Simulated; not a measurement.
# S4Cu2Sc2, r2SCAN: a self-consistent calculation at fixed positions

Program: an electronic-structure code (development build), plane waves with its own PAW datasets. The cell is strained, with displaced atoms. It was generated, and needn't be a real material.

## Input

Lengths are in Å, energies in eV and positions fractional. Keys for the starting density, mixing and convergence are left out.

```yaml
crystal:
  lattice:
    - [5.734271, 3.314964, 0.005408]
    - [-1.792735, 3.10939, 0.008932]
    - [-0.002878, 0.015185, 6.307301]
  atoms:
    - { symbol: S, position: [0.175568, 0.518163, 0.778718] }
    - { symbol: S, position: [0.659109, 0.956077, 0.810219] }
    - { symbol: S, position: [0.332701, 0.064874, 0.252289] }
    - { symbol: S, position: [0.816297, 0.489426, 0.233972] }
    - { symbol: Cu, position: [0.180054, 0.49082, 0.398408] }
    - { symbol: Cu, position: [0.671642, 0.003675, 0.405982] }
    - { symbol: Sc, position: [0.01108, 0.989127, 0.9848] }
    - { symbol: Sc, position: [0.507887, 0.419465, 0.002105] }
kpoints:
  mp_grid: { grid: [3, 5, 3], shift: [0.0, 0.5, 0.5] }
magnetization:
  spin_polarized: true
scf:
  occupations: { method: fermi_dirac }
hamiltonian:
  pseudopotentials: { kind: paw }
  xc: r2scan
basis:
  ecutwfc: 500
```

## Result

- Free energy: -21177.5487 eV per cell, -2647.1936 eV per atom (its zero depends on the PAW datasets)
- Energy extrapolated to zero smearing: -21177.5485 eV per cell
- Valence electrons: 84
- k-points at the start of the run: 23
- Spin: collinear, with every site's spin moment under 0.01 μB

Electrons near each atom are the smooth valence density's integral over a sphere (radii in Å: S 1.32, Cu 1.40, Sc 1.40). The spheres may overlap, only waves up to 11 Å⁻¹ are summed, and the values aren't ionic charges.

| Atom | Electrons |
|---|---|
| S 1 | 5.49 |
| S 2 | 5.54 |
| S 3 | 5.73 |
| S 4 | 5.55 |
| Cu 5 | 18.71 |
| Cu 6 | 18.51 |
| Sc 7 | 9.54 |
| Sc 8 | 9.87 |

Long-wave Fourier components of the smooth valence density, as the integral over the cell of the density times exp(-iG·r), in electrons:

| h k l | d, Å | Re | Im |
|---|---|---|---|
| 1 0 0 | 6.623 | -1.83 | -0.62 |
| 0 0 1 | 6.307 | -7.10 | -20.0 |
| 1 0 1 | 4.571 | 0.30 | 2.07 |
| 1 0 -1 | 4.564 | 0.60 | -0.36 |
| 0 1 0 | 3.589 | 0.49 | -4.62 |
| 2 0 0 | 3.312 | -11.5 | -26.3 |
| 1 1 0 | 3.157 | -7.99 | 29.4 |
| 1 -1 0 | 3.154 | -4.98 | 22.1 |
| 0 0 2 | 3.154 | 12.4 | 31.7 |
| 0 1 1 | 3.126 | -2.71 | -0.17 |
| 0 1 -1 | 3.113 | 3.68 | -2.62 |
| 2 0 1 | 2.934 | 20.4 | 27.3 |
| 2 0 -1 | 2.930 | 30.3 | 5.25 |
| 1 0 2 | 2.849 | -0.11 | 1.56 |

This state isn't known to be the ground state.
